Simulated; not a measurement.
# Mo2Ta2N2, PBE +U: a self-consistent calculation at fixed positions

Program: an electronic-structure code (development build), plane waves with its own PAW datasets. The cell is strained, with displaced atoms. It was generated, and needn't be a real material.

## Input

Lengths are in Å, energies in eV and positions fractional. Keys for the starting density, mixing and convergence are left out.

```yaml
crystal:
  lattice:
    - [3.234032, -0.048514, -0.060749]
    - [-0.048514, 3.057579, 0.010005]
    - [-0.153796, 0.025328, 7.737754]
  atoms:
    - { symbol: Mo, position: [0.04277, 0.518994, 0.897977], spin: 2.0 }
    - { symbol: Mo, position: [0.549755, 0.042126, 0.122097], spin: 2.0 }
    - { symbol: Ta, position: [0.015953, 0.552812, 0.312694] }
    - { symbol: Ta, position: [0.52506, 0.100356, 0.63462] }
    - { symbol: "N", position: [0.060055, 0.512183, 0.621916] }
    - { symbol: "N", position: [0.466765, 0.054689, 0.371395] }
kpoints:
  mp_grid: { grid: [6, 6, 3], shift: [0.0, 0.0, 0.5] }
magnetization:
  spin_polarized: true
scf:
  occupations: { method: fermi_dirac, width: 0.0471 }
hamiltonian:
  pseudopotentials: { kind: paw }
  xc: pbe
  hubbard:
    projectors: all-electron-ortho-atomic
    sites:
      - { species: Mo, l: d, u_eff: 3.53 }
      - { species: "N", l: p, u_eff: 0.0 }
    v: [{ species: [Mo, "N"], l: [d, p], v: 0.49, r_cut: 2.351 }]
basis:
  ecutwfc: 420
```

## Result

- Free energy: -30538.4709 eV per cell, -5089.7451 eV per atom (its zero depends on the PAW datasets)
- Energy extrapolated to zero smearing: -30538.4635 eV per cell
- Valence electrons: 64
- k-points at the start of the run: 56
- Spin: collinear
- Total spin moment of the cell: about 0.1 μB

Electrons near each atom are the smooth valence density's integral over a sphere (radii in Å: Mo 1.40, Ta 1.40, N 1.02). The spheres may overlap, only waves up to 11 Å⁻¹ are summed, and the values aren't ionic charges. The spin moments are the program's own, from other spheres that don't overlap.

| Atom | Electrons | Spin moment, μB |
|---|---|---|
| Mo 1 | 12.71 | 0.33 |
| Mo 2 | 13.28 | -0.18 |
| Ta 3 | 11.64 | 0.02 |
| Ta 4 | 11.63 | -0.03 |
| N 5 | 5.10 | 0.00 |
| N 6 | 5.22 | -0.02 |

Long-wave Fourier components of the smooth valence density, as its integral over the cell times exp(-iG·r), in electrons:

| h k l | d, Å | Re | Im |
|---|---|---|---|
| 0 0 1 | 7.733 | 0.67 | -3.38 |
| 0 0 2 | 3.867 | -3.91 | -2.85 |
| 1 0 0 | 3.231 | -0.05 | -1.30 |
| 0 1 0 | 3.057 | -1.32 | -3.85 |
| 1 0 -1 | 3.023 | 0.61 | -2.10 |
| 1 0 1 | 2.941 | 4.25 | 4.25 |
| 0 1 1 | 2.848 | 0.27 | -2.99 |
| 0 1 -1 | 2.837 | -3.36 | 6.08 |
| 0 0 3 | 2.578 | 6.70 | 6.63 |
| 1 0 -2 | 2.528 | -5.61 | -15.2 |
| 1 0 2 | 2.434 | 2.81 | 13.9 |
| 0 1 2 | 2.405 | -3.96 | -13.6 |
| 0 1 -2 | 2.391 | 6.05 | 12.3 |
| 1 -1 0 | 2.255 | -23.3 | -2.55 |

This state isn't known to be the ground state.
